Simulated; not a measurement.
# Sr2MnO4, r2SCAN +U: a self-consistent calculation at fixed positions

Program: an electronic-structure code (development build), plane waves with its own PAW datasets. The cell is strained, with displaced atoms. It was generated, and needn't be a real material.

## Input

Lengths are in Å, energies in eV and positions fractional. Keys for the starting density, mixing and convergence are left out.

```yaml
crystal:
  lattice:
    - [-0.011565, 3.706404, 1.7e-05]
    - [3.714299, -0.011565, -0.033408]
    - [1.906486, 1.847391, -6.136136]
  atoms:
    - { symbol: Sr, position: [0.355978, 0.346267, 0.271623] }
    - { symbol: Sr, position: [0.638181, 0.67405, 0.692881] }
    - { symbol: Mn, position: [0.005126, 0.984613, 0.993772] }
    - { symbol: O, position: [0.462572, 0.994486, 0.014743] }
    - { symbol: O, position: [0.984609, 0.490143, 0.000754] }
    - { symbol: O, position: [0.151805, 0.150246, 0.679153] }
    - { symbol: O, position: [0.820817, 0.857514, 0.328693] }
kpoints:
  mp_grid: { grid: [5, 5, 3], shift: [0.5, 0.0, 0.5] }
magnetization:
  spin_polarized: true
scf:
  occupations: { method: fermi_dirac }
hamiltonian:
  pseudopotentials: { kind: paw }
  xc: r2scan
  hubbard:
    projectors: all-electron-ortho-atomic
    sites: [{ species: Mn, l: d, u_eff: 1.66 }]
basis:
  ecutwfc: 500
```

## Result

- Free energy: -13295.7232 eV per cell, -1899.3890 eV per atom (its zero depends on the PAW datasets)
- Energy extrapolated to zero smearing: -13295.7227 eV per cell
- Valence electrons: 59
- k-points at the start of the run: 38
- Spin: collinear
- Total spin moment of the cell: about 3.0 μB

Electrons near each atom are the smooth valence density's integral over a sphere (radii in Å: Sr 1.40, Mn 1.40, O 0.95). The spheres may overlap, only waves up to 11 Å⁻¹ are summed, and the values aren't ionic charges. The spin moments are the program's own, from other spheres that don't overlap.

| Atom | Electrons | Spin moment, μB |
|---|---|---|
| Sr 1 | 8.25 | 0.00 |
| Sr 2 | 8.23 | 0.00 |
| Mn 3 | 16.04 | 2.39 |
| O 4 | 5.87 | 0.06 |
| O 5 | 5.85 | 0.06 |
| O 6 | 5.71 | 0.00 |
| O 7 | 5.71 | -0.03 |

Eigenvalues of the Hubbard occupation matrices (spin up; spin down):

- Mn 3 3d: 0.43 0.51 0.99 0.99 0.99; 0.15 0.16 0.17 0.31 0.33

Long-wave Fourier components of the smooth valence density, as the integral over the cell of the density times exp(-iG·r), in electrons:

| h k l | d, Å | Re | Im |
|---|---|---|---|
| 0 0 1 | 6.119 | 15.6 | -0.37 |
| 0 1 1 | 3.572 | 7.42 | 0.33 |
| 1 0 1 | 3.547 | 9.88 | -0.72 |
| 1 0 0 | 3.547 | 9.15 | -0.74 |
| 0 1 0 | 3.536 | 11.3 | 1.18 |
| 0 0 2 | 3.059 | 5.56 | -1.64 |
| 0 1 2 | 2.771 | 8.00 | 2.62 |
| 1 0 2 | 2.743 | 8.50 | 2.12 |
| 1 0 -1 | 2.743 | 8.77 | -3.31 |
| 0 1 -1 | 2.722 | 8.87 | -0.57 |
| 1 -1 0 | 2.632 | 17.0 | -0.66 |
| 1 1 1 | 2.615 | 17.1 | 0.41 |
| 1 -1 -1 | 2.429 | -3.87 | -3.33 |
| 1 1 2 | 2.416 | -3.99 | 0.11 |

This state isn't known to be the ground state.
